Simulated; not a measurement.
# LaNb2, PBEsol: a self-consistent calculation at fixed positions

Program: an electronic-structure code (development build), plane waves with its own PAW datasets. The cell is a known structure type with other elements put in, at an estimated volume. It was generated, and needn't be a real material.

## Input

Lengths are in Å, energies in eV and positions fractional. Keys for the starting density, mixing and convergence are left out.

```yaml
crystal:
  lattice:
    - [2.715911, 4.704092, 0.0]
    - [-2.715911, 4.704092, 0.0]
    - [0.0, 0.0, 5.180167]
  atoms:
    - { symbol: La, position: [0.0, 0.0, 0.0] }
    - { symbol: Nb, position: [0.3333, 0.3334, 0.5] }
    - { symbol: Nb, position: [0.6667, 0.6666, 0.5] }
kpoints:
  mp_grid: { grid: [4, 4, 4], shift: [0.0, 0.0, 0.5] }
magnetization:
  spin_polarized: false
scf:
  occupations: { method: fermi_dirac }
  lower_state_search: "off"
hamiltonian:
  pseudopotentials: { kind: paw }
  xc: pbesol
basis:
  ecutwfc: 420
```

## Result

- Free energy: -15145.4267 eV per cell, -5048.4756 eV per atom (its zero depends on the PAW datasets)
- Energy extrapolated to zero smearing: -15145.3056 eV per cell
- Valence electrons: 37
- k-points at the start of the run: 14
- Spin: not polarised

Electrons near each atom are the smooth valence density's integral over a sphere (radii in Å: La 1.40, Nb 1.40). The spheres may overlap, only waves up to 11 Å⁻¹ are summed, and the values aren't ionic charges.

| Atom | Electrons |
|---|---|
| La 1 | 7.98 |
| Nb 2 | 10.90 |
| Nb 3 | 10.90 |

Long-wave Fourier components of the smooth valence density, as its integral over the cell times exp(-iG·r), in electrons:

| h k l | d, Å | Re | Im |
|---|---|---|---|
| 0 0 1 | 5.180 | -13.0 | 0.00 |
| 0 1 0 | 4.704 | -2.87 | 0.00 |
| 1 0 0 | 4.704 | -2.86 | 0.00 |
| 1 1 0 | 4.704 | -2.86 | 0.00 |
| 0 1 1 | 3.482 | 12.6 | 0.00 |
| 0 1 -1 | 3.482 | 12.6 | 0.00 |
| 1 0 1 | 3.482 | 12.6 | 0.00 |
| 1 0 -1 | 3.482 | 12.6 | 0.00 |
| 1 1 1 | 3.482 | 12.6 | 0.00 |
| 1 1 -1 | 3.482 | 12.6 | 0.00 |
| 1 -1 0 | 2.716 | 15.0 | 0.00 |
| 1 2 0 | 2.716 | 15.0 | 0.00 |
| 2 1 0 | 2.716 | 15.0 | 0.00 |
| 0 0 2 | 2.590 | 14.5 | 0.00 |

This state isn't known to be the ground state.
